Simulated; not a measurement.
# Tl8Ca4O16, PBE: a self-consistent calculation at fixed positions

Program: an electronic-structure code (development build), plane waves with its own PAW datasets. The cell is a slab in vacuum. It was generated, and needn't be a real material.

## Input

Lengths are in Å, energies in eV and positions fractional. Keys for the starting density, mixing and convergence are left out.

```yaml
crystal:
  lattice:
    - [3.425575, 0.0, 0.0]
    - [-0.212656, -10.575195, 0.0]
    - [0.0, 0.0, 27.43984083]
  atoms:
    - { symbol: Tl, position: [0.423812, 0.930576, 0.31999864] }
    - { symbol: Tl, position: [0.956654, 0.919013, 0.52608266] }
    - { symbol: Tl, position: [0.955998, 0.420154, 0.41616421] }
    - { symbol: Tl, position: [0.49181, 0.428473, 0.61945394] }
    - { symbol: Tl, position: [0.946508, 0.069955, 0.41680255] }
    - { symbol: Tl, position: [0.487074, 0.065098, 0.61708253] }
    - { symbol: Tl, position: [0.440045, 0.570594, 0.32065851] }
    - { symbol: Tl, position: [0.972361, 0.566912, 0.52152497] }
    - { symbol: Ca, position: [0.482666, 0.74403, 0.42647009] }
    - { symbol: Ca, position: [0.000327, 0.744306, 0.62992738] }
    - { symbol: Ca, position: [0.92248, 0.246026, 0.30976856] }
    - { symbol: Ca, position: [0.470761, 0.241592, 0.51295935] }
    - { symbol: O, position: [0.429509, 0.374002, 0.35300122] }
    - { symbol: O, position: [0.977468, 0.370716, 0.55699231] }
    - { symbol: O, position: [0.946116, 0.867528, 0.38317839] }
    - { symbol: O, position: [0.496737, 0.870265, 0.58585212] }
    - { symbol: O, position: [0.928339, 0.629183, 0.38188098] }
    - { symbol: O, position: [0.49441, 0.621649, 0.58521379] }
    - { symbol: O, position: [0.407735, 0.130012, 0.35440236] }
    - { symbol: O, position: [0.979778, 0.125974, 0.55640106] }
    - { symbol: O, position: [0.47191, 0.999758, 0.47009931] }
    - { symbol: O, position: [0.001682, 0.997569, 0.67077427] }
    - { symbol: O, position: [0.473853, 0.499788, 0.46761859] }
    - { symbol: O, position: [0.011667, 0.489783, 0.67199428] }
    - { symbol: O, position: [0.976324, 0.747015, 0.48571372] }
    - { symbol: O, position: [0.510139, 0.737455, 0.69023144] }
    - { symbol: O, position: [0.957364, 0.243518, 0.45468438] }
    - { symbol: O, position: [0.50259, 0.247341, 0.6567892] }
kpoints:
  mp_grid: { grid: [5, 2, 1], shift: [0.5, 0.0, 0.0] }
magnetization:
  spin_polarized: false
scf:
  occupations: { method: gaussian, width: 0.0932 }
  lower_state_search: "off"
hamiltonian:
  pseudopotentials: { kind: paw }
  xc: pbe
efield:
  axis: 3
  dipole_correction: true
basis:
  ecutwfc: 420
```

## Result

- Free energy: -107883.8903 eV per cell, -3852.9961 eV per atom (its zero depends on the PAW datasets)
- Energy extrapolated to zero smearing: -107883.8347 eV per cell
- Valence electrons: 240
- k-points at the start of the run: 6
- Spin: not polarised

Electrons near each atom are the smooth valence density's integral over a sphere (radii in Å: Tl 1.40, Ca 1.40, O 0.95). The spheres may overlap, only waves up to 11 Å⁻¹ are summed, and the values aren't ionic charges.

| Atom | Electrons |
|---|---|
| Tl 1 | 11.24 |
| Tl 2 | 11.24 |
| Tl 3 | 11.22 |
| Tl 4 | 11.22 |
| Tl 5 | 11.27 |
| Tl 6 | 11.21 |
| Tl 7 | 11.26 |
| Tl 8 | 11.25 |
| Ca 9 | 8.57 |
| Ca 10 | 8.49 |
| Ca 11 | 8.43 |
| Ca 12 | 8.54 |
| O 13 | 5.56 |
| O 14 | 5.51 |
| O 15 | 5.52 |
| O 16 | 5.54 |
| O 17 | 5.52 |
| O 18 | 5.52 |
| O 19 | 5.56 |
| O 20 | 5.53 |
| O 21 | 5.54 |
| O 22 | 5.30 |
| O 23 | 5.56 |
| O 24 | 5.30 |
| O 25 | 5.64 |
| O 26 | 5.24 |
| O 27 | 5.65 |
| O 28 | 5.36 |

Long-wave Fourier components of the smooth valence density, as its integral over the cell times exp(-iG·r), in electrons:

| h k l | d, Å | Re | Im |
|---|---|---|---|
| 0 0 1 | 27.440 | -179 | -11.1 |
| 0 0 2 | 13.720 | 51.4 | 6.58 |
| 0 1 0 | 10.575 | -0.40 | 0.13 |
| 0 1 1 | 9.868 | -4.80 | -0.10 |
| 0 1 -1 | 9.868 | 4.88 | 0.71 |
| 0 0 3 | 9.147 | 37.3 | 6.97 |
| 0 1 2 | 8.376 | 3.78 | -0.71 |
| 0 1 -2 | 8.376 | -2.52 | -0.33 |
| 0 1 3 | 6.918 | 1.56 | 0.64 |
| 0 1 -3 | 6.918 | -3.18 | -2.03 |
| 0 0 4 | 6.860 | -39.2 | -10.3 |
| 0 1 4 | 5.755 | -3.52 | 0.12 |
| 0 1 -4 | 5.755 | 3.80 | 3.54 |
| 0 0 5 | 5.488 | -3.73 | -1.52 |

This state isn't known to be the ground state.
